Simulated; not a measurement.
# Sb2C6, r2SCAN with spin-orbit coupling: a self-consistent calculation at fixed positions

Program: an electronic-structure code (development build), plane waves with its own PAW datasets. The cell is a known structure type with other elements put in, at an estimated volume. It was generated, and needn't be a real material.

## Input

Lengths are in Å, energies in eV and positions fractional. Keys for the starting density, mixing and convergence are left out.

```yaml
crystal:
  lattice:
    - [2.334092, 3.517641, 0.0]
    - [2.334092, -3.517641, 0.0]
    - [0.0, 0.0, -6.846669]
  atoms:
    - { symbol: Sb, position: [0.2138, 0.7862, 0.75] }
    - { symbol: Sb, position: [0.7862, 0.2138, 0.25] }
    - { symbol: C, position: [0.6004, 0.7056, 0.75] }
    - { symbol: C, position: [0.7056, 0.6004, 0.25] }
    - { symbol: C, position: [0.0338, 0.4458, 0.9315] }
    - { symbol: C, position: [0.0338, 0.4458, 0.5685] }
    - { symbol: C, position: [0.4458, 0.0338, 0.0685] }
    - { symbol: C, position: [0.4458, 0.0338, 0.4315] }
kpoints:
  mp_grid: { grid: [5, 5, 3], shift: [0.5, 0.5, 0.5] }
magnetization:
  noncollinear: true
  spin_orbit: true
scf:
  occupations: { method: fermi_dirac, width: 0.0617 }
hamiltonian:
  pseudopotentials: { kind: paw_fr }
  xc: r2scan
total_charge: 2
basis:
  ecutwfc: 500
```

## Result

- Free energy: -14462.6696 eV per cell, -1807.8337 eV per atom (its zero depends on the PAW datasets)
- Energy extrapolated to zero smearing: -14462.6366 eV per cell
- Valence electrons: 52
- k-points at the start of the run: 18
- Spin: spinor wavefunctions, with every site's spin moment under 0.01 μB

Electrons near each atom are the smooth valence density's integral over a sphere (radii in Å: Sb 1.40, C 1.06). The spheres may overlap, only waves up to 11 Å⁻¹ are summed, and the values aren't ionic charges.

| Atom | Electrons |
|---|---|
| Sb 1 | 14.19 |
| Sb 2 | 14.19 |
| C 3 | 3.45 |
| C 4 | 3.45 |
| C 5 | 3.40 |
| C 6 | 3.40 |
| C 7 | 3.40 |
| C 8 | 3.40 |

Long-wave Fourier components of the smooth valence density, as its integral over the cell times exp(-iG·r), in electrons:

| h k l | d, Å | Re | Im |
|---|---|---|---|
| 0 1 0 | 3.890 | 1.84 | 1.33 |
| 1 0 0 | 3.890 | 1.84 | 1.33 |
| 1 -1 0 | 3.518 | -22.4 | 0.00 |
| 0 0 2 | 3.423 | -17.8 | 0.00 |
| 0 1 1 | 3.382 | -19.4 | -2.69 |
| 0 1 -1 | 3.382 | 19.4 | 2.69 |
| 1 0 1 | 3.382 | 19.4 | 2.69 |
| 1 0 -1 | 3.382 | -19.4 | -2.69 |
| 1 -1 1 | 3.129 | 3.04 | 0.00 |
| 1 -1 -1 | 3.129 | -3.04 | 0.00 |
| 0 1 2 | 2.570 | -1.33 | -4.17 |
| 0 1 -2 | 2.570 | -1.33 | -4.17 |
| 1 0 2 | 2.570 | -1.33 | -4.17 |
| 1 0 -2 | 2.570 | -1.33 | -4.17 |

A later search on this cell and these settings reached a lower state, so the state above isn't the ground state.
